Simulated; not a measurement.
# Ga4Te7InSr2, PBE: a self-consistent calculation at fixed positions

Program: an electronic-structure code (development build), plane waves with its own PAW datasets. The cell is a crystal's, with a point defect. It was generated, and needn't be a real material.

## Input

Lengths are in Å, energies in eV and positions fractional. Keys for the starting density, mixing and convergence are left out.

```yaml
crystal:
  lattice:
    - [3.422535, 5.475259, 0.153964]
    - [3.144848, -5.314205, 0.043841]
    - [-0.341433, -0.110247, -11.431867]
  atoms:
    - { symbol: Ga, position: [0.245591, 0.753743, 0.999098] }
    - { symbol: Ga, position: [0.762756, 0.239728, 0.000703] }
    - { symbol: Ga, position: [0.746921, 0.231331, 0.502935] }
    - { symbol: Ga, position: [0.247207, 0.745007, 0.500861] }
    - { symbol: Te, position: [0.507584, 0.007835, 0.678766] }
    - { symbol: Te, position: [0.992929, 0.502399, 0.824855] }
    - { symbol: In, position: [0.507492, 0.000157, 0.327544] }
    - { symbol: Te, position: [0.995717, 0.501131, 0.175236] }
    - { symbol: Te, position: [0.661266, 0.818385, 0.001069] }
    - { symbol: Te, position: [0.327986, 0.174051, 0.002431] }
    - { symbol: Te, position: [0.81869, 0.675311, 0.498822] }
    - { symbol: Te, position: [0.188846, 0.325191, 0.50518] }
    - { symbol: Sr, position: [0.495552, 0.499676, 0.754095] }
    - { symbol: Sr, position: [0.517362, 0.515619, 0.247134] }
kpoints:
  mp_grid: { grid: [3, 4, 2], shift: [0.0, 0.5, 0.5] }
magnetization:
  spin_polarized: false
scf:
  occupations: { method: fermi_dirac }
  lower_state_search: "off"
hamiltonian:
  pseudopotentials: { kind: paw }
  xc: pbe
basis:
  ecutwfc: 420
```

## Result

- Free energy: -76683.4825 eV per cell, -5477.3916 eV per atom (its zero depends on the PAW datasets)
- Energy extrapolated to zero smearing: -76683.3950 eV per cell
- Valence electrons: 197
- k-points at the start of the run: 12
- Spin: not polarised

Electrons near each atom are the smooth valence density's integral over a sphere (radii in Å: Ga 1.40, Te 1.40, In 1.40, Sr 1.40). The spheres may overlap, only waves up to 11 Å⁻¹ are summed, and the values aren't ionic charges.

| Atom | Electrons |
|---|---|
| Ga 1 | 12.35 |
| Ga 2 | 12.32 |
| Ga 3 | 12.22 |
| Ga 4 | 12.24 |
| Te 5 | 14.26 |
| Te 6 | 14.25 |
| In 7 | 11.55 |
| Te 8 | 14.24 |
| Te 9 | 14.33 |
| Te 10 | 14.29 |
| Te 11 | 14.24 |
| Te 12 | 14.25 |
| Sr 13 | 8.05 |
| Sr 14 | 8.05 |

Long-wave Fourier components of the smooth valence density, as its integral over the cell times exp(-iG·r), in electrons:

| h k l | d, Å | Re | Im |
|---|---|---|---|
| 0 0 1 | 11.415 | 1.84 | 3.22 |
| 1 0 0 | 5.726 | -14.1 | 1.99 |
| 0 0 2 | 5.707 | 54.2 | -3.25 |
| 0 1 0 | 5.480 | -16.0 | 0.74 |
| 1 -1 0 | 5.389 | -49.0 | 1.42 |
| 1 0 -1 | 5.248 | -1.15 | 2.02 |
| 0 1 -1 | 5.020 | -1.01 | -1.61 |
| 1 0 1 | 4.997 | 0.89 | -2.60 |
| 1 -1 -1 | 4.907 | -2.81 | 2.08 |
| 0 1 1 | 4.864 | 2.14 | 2.78 |
| 1 -1 1 | 4.840 | -2.82 | -3.01 |
| 1 0 -2 | 4.172 | 10.5 | -3.66 |
| 0 1 -2 | 4.036 | 16.9 | 1.52 |
| 1 -1 -2 | 3.953 | -0.03 | 1.04 |

This state isn't known to be the ground state.
